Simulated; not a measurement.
# YIr2Si2, PBEsol: a self-consistent calculation at fixed positions

Program: an electronic-structure code (development build), plane waves with its own PAW datasets. The cell is strained, with displaced atoms. It was generated, and needn't be a real material.

## Input

Lengths are in Å, energies in eV and positions fractional. Keys for the starting density, mixing and convergence are left out.

```yaml
crystal:
  lattice:
    - [-0.027655, 4.083342, 0.005241]
    - [4.008017, -0.027655, 0.050393]
    - [1.928559, 2.021434, -4.923222]
  atoms:
    - { symbol: "Y", position: [0.947596, 0.942689, 0.999697] }
    - { symbol: Ir, position: [0.799663, 0.259034, 0.462726] }
    - { symbol: Ir, position: [0.278503, 0.793004, 0.458224] }
    - { symbol: Si, position: [0.398797, 0.356223, 0.260215] }
    - { symbol: Si, position: [0.673889, 0.596826, 0.735135] }
kpoints:
  mp_grid: { grid: [5, 5, 4], shift: [0.5, 0.0, 0.5] }
magnetization:
  spin_polarized: false
scf:
  occupations: { method: fermi_dirac, width: 0.087 }
  lower_state_search: "off"
hamiltonian:
  pseudopotentials: { kind: paw }
  xc: pbesol
basis:
  ecutwfc: 420
```

## Result

- Free energy: -28640.3651 eV per cell, -5728.0730 eV per atom (its zero depends on the PAW datasets)
- Energy extrapolated to zero smearing: -28640.3488 eV per cell
- Valence electrons: 53
- k-points at the start of the run: 50
- Spin: not polarised

Electrons near each atom are the smooth valence density's integral over a sphere (radii in Å: Y 1.40, Ir 1.40, Si 1.40). The spheres may overlap, only waves up to 11 Å⁻¹ are summed, and the values aren't ionic charges.

| Atom | Electrons |
|---|---|
| Y 1 | 8.99 |
| Ir 2 | 16.47 |
| Ir 3 | 16.51 |
| Si 4 | 4.77 |
| Si 5 | 3.93 |

Long-wave Fourier components of the smooth valence density, as its integral over the cell times exp(-iG·r), in electrons:

| h k l | d, Å | Re | Im |
|---|---|---|---|
| 0 0 1 | 4.950 | -19.1 | -6.84 |
| 1 0 0 | 3.778 | 5.55 | 2.32 |
| 1 0 1 | 3.771 | 1.82 | 2.75 |
| 0 1 0 | 3.747 | 6.13 | 1.55 |
| 0 1 1 | 3.682 | 1.73 | 1.80 |
| 1 -1 0 | 2.880 | -12.1 | 0.62 |
| 1 1 1 | 2.840 | -13.1 | 6.06 |
| 0 1 -1 | 2.579 | 3.12 | 2.49 |
| 1 0 -1 | 2.570 | 4.31 | 1.56 |
| 1 0 2 | 2.563 | 6.51 | 1.60 |
| 0 1 2 | 2.517 | 5.99 | 2.09 |
| 1 -1 1 | 2.507 | 19.8 | 2.54 |
| 1 1 0 | 2.485 | 17.7 | -3.80 |
| 0 0 2 | 2.475 | 16.8 | 7.54 |

This state isn't known to be the ground state.
